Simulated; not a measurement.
# Cu4F4O4, a composed functional: a self-consistent calculation at fixed positions

Program: an electronic-structure code (development build), plane waves with its own PAW datasets. The cell is a known structure type with other elements put in, at an estimated volume. It was generated, and needn't be a real material.

## Input

Lengths are in Å, energies in eV and positions fractional. Keys for the starting density, mixing and convergence are left out.

```yaml
crystal:
  lattice:
    - [4.872777, 0.0, 0.0]
    - [0.0, 4.853916, 0.0]
    - [-0.833879, 0.0, 4.878407]
  atoms:
    - { symbol: Cu, position: [0.30785, 0.02654, 0.21255] }
    - { symbol: Cu, position: [0.69215, 0.52654, 0.28745] }
    - { symbol: Cu, position: [0.69215, 0.97346, 0.78745] }
    - { symbol: Cu, position: [0.30785, 0.47346, 0.71255] }
    - { symbol: F, position: [0.45597, 0.7531, 0.48786] }
    - { symbol: F, position: [0.54403, 0.2531, 0.01214] }
    - { symbol: F, position: [0.54403, 0.2469, 0.51214] }
    - { symbol: F, position: [0.45597, 0.7469, 0.98786] }
    - { symbol: O, position: [0.05622, 0.32448, 0.34253] }
    - { symbol: O, position: [0.94378, 0.82448, 0.15747] }
    - { symbol: O, position: [0.94378, 0.67552, 0.65747] }
    - { symbol: O, position: [0.05622, 0.17552, 0.84253] }
kpoints:
  mp_grid: { grid: [4, 4, 4], shift: [0.5, 0.0, 0.0] }
magnetization:
  spin_polarized: false
scf:
  occupations: { method: fermi_dirac }
  lower_state_search: "off"
hamiltonian:
  pseudopotentials: { kind: paw }
  xc: { exchange: r2scan, correlation: pbesol }
basis:
  ecutwfc: 500
```

## Result

- Free energy: -32053.0497 eV per cell, -2671.0875 eV per atom (its zero depends on the PAW datasets)
- Energy extrapolated to zero smearing: -32052.9219 eV per cell
- Valence electrons: 128
- k-points at the start of the run: 24
- Spin: not polarised

Electrons near each atom are the smooth valence density's integral over a sphere (radii in Å: Cu 1.40, F 0.96, O 0.95). The spheres may overlap, only waves up to 11 Å⁻¹ are summed, and the values aren't ionic charges.

| Atom | Electrons |
|---|---|
| Cu 1 | 19.04 |
| Cu 2 | 19.04 |
| Cu 3 | 19.04 |
| Cu 4 | 19.04 |
| F 5 | 6.85 |
| F 6 | 6.85 |
| F 7 | 6.85 |
| F 8 | 6.85 |
| O 9 | 5.45 |
| O 10 | 5.45 |
| O 11 | 5.45 |
| O 12 | 5.45 |

Long-wave Fourier components of the smooth valence density, as its integral over the cell times exp(-iG·r), in electrons:

| h k l | d, Å | Re | Im |
|---|---|---|---|
| 1 0 0 | 4.803 | -27.9 | 0.00 |
| 0 1 1 | 3.441 | 18.2 | 0.00 |
| 0 1 -1 | 3.441 | 18.2 | 0.00 |
| 1 1 0 | 3.414 | -8.89 | 0.00 |
| 1 -1 0 | 3.414 | 8.89 | 0.00 |
| 1 1 -1 | 2.969 | 48.7 | 0.00 |
| 1 -1 -1 | 2.969 | 48.7 | 0.00 |
| 1 1 1 | 2.652 | -47.1 | 0.00 |
| 1 -1 1 | 2.652 | -47.1 | 0.00 |
| 0 0 2 | 2.439 | -33.2 | 0.00 |
| 0 2 0 | 2.427 | 21.1 | 0.00 |
| 2 0 0 | 2.402 | -11.4 | 0.00 |
| 1 0 -2 | 2.340 | 9.28 | 0.00 |
| 0 1 2 | 2.179 | 4.54 | 0.00 |

This state isn't known to be the ground state.
